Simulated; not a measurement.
# Br6Rb2, r2SCANh: a self-consistent calculation at fixed positions

Program: an electronic-structure code (development build), plane waves with its own PAW datasets. The cell is a known structure type with other elements put in, at an estimated volume. It was generated, and needn't be a real material.

## Input

Lengths are in Å, energies in eV and positions fractional. Keys for the starting density, mixing and convergence are left out.

```yaml
crystal:
  lattice:
    - [7.973747, 0.0, 0.0]
    - [-3.986874, 6.905468, 0.0]
    - [0.0, 0.0, 4.551798]
  atoms:
    - { symbol: Br, position: [0.3877, 0.3019, 0.25] }
    - { symbol: Br, position: [0.0858, 0.3877, 0.75] }
    - { symbol: Br, position: [0.6981, 0.0858, 0.25] }
    - { symbol: Br, position: [0.6123, 0.6981, 0.75] }
    - { symbol: Br, position: [0.9142, 0.6123, 0.25] }
    - { symbol: Br, position: [0.3019, 0.9142, 0.75] }
    - { symbol: Rb, position: [0.3333, 0.6667, 0.25] }
    - { symbol: Rb, position: [0.6666, 0.3333, 0.75] }
kpoints:
  mp_grid: { grid: [2, 2, 2], shift: [0, 0, 0] }
magnetization:
  spin_polarized: false
scf:
  occupations: { method: fermi_dirac, width: 0.0655 }
hamiltonian:
  pseudopotentials: { kind: paw }
  xc: r2scanh
basis:
  ecutwfc: 500
```

## Result

The hybrid ran on the mesh above. Its free energy and density were then corrected to a 3×3×4 mesh, by adding the change that an r2SCAN run showed between the two meshes.

- Free energy: -23313.7937 eV per cell, -2914.2242 eV per atom (its zero depends on the PAW datasets)
- Valence electrons: 60
- k-points at the start of the run: 8
- Spin: not polarised

Electrons near each atom are the smooth valence density's integral over a sphere (radii in Å: Br 1.40, Rb 1.40). The spheres may overlap, only waves up to 11 Å⁻¹ are summed, and the values aren't ionic charges.

| Atom | Electrons |
|---|---|
| Br 1 | 5.90 |
| Br 2 | 5.90 |
| Br 3 | 5.91 |
| Br 4 | 5.90 |
| Br 5 | 5.90 |
| Br 6 | 5.91 |
| Rb 7 | 7.57 |
| Rb 8 | 7.57 |

Long-wave Fourier components of the smooth valence density, as its integral over the cell times exp(-iG·r), in electrons:

| h k l | d, Å | Re | Im |
|---|---|---|---|
| 0 1 0 | 6.905 | -10.1 | 0.00 |
| 1 -1 0 | 6.905 | -10.1 | 0.00 |
| 1 0 0 | 6.905 | -10.1 | 0.00 |
| 1 -2 0 | 3.987 | 1.58 | 0.00 |
| 1 1 0 | 3.987 | 1.58 | 0.00 |
| 2 -1 0 | 3.987 | 1.58 | 0.01 |
| 0 1 1 | 3.800 | 2.78 | 0.00 |
| 0 1 -1 | 3.800 | -2.78 | 0.00 |
| 1 -1 1 | 3.800 | 2.78 | 0.00 |
| 1 -1 -1 | 3.800 | -2.78 | 0.00 |
| 1 0 1 | 3.800 | -2.78 | 0.00 |
| 1 0 -1 | 3.800 | 2.78 | 0.00 |
| 0 2 0 | 3.453 | -6.02 | 0.00 |
| 2 -2 0 | 3.453 | -6.01 | 0.00 |

This state isn't known to be the ground state.
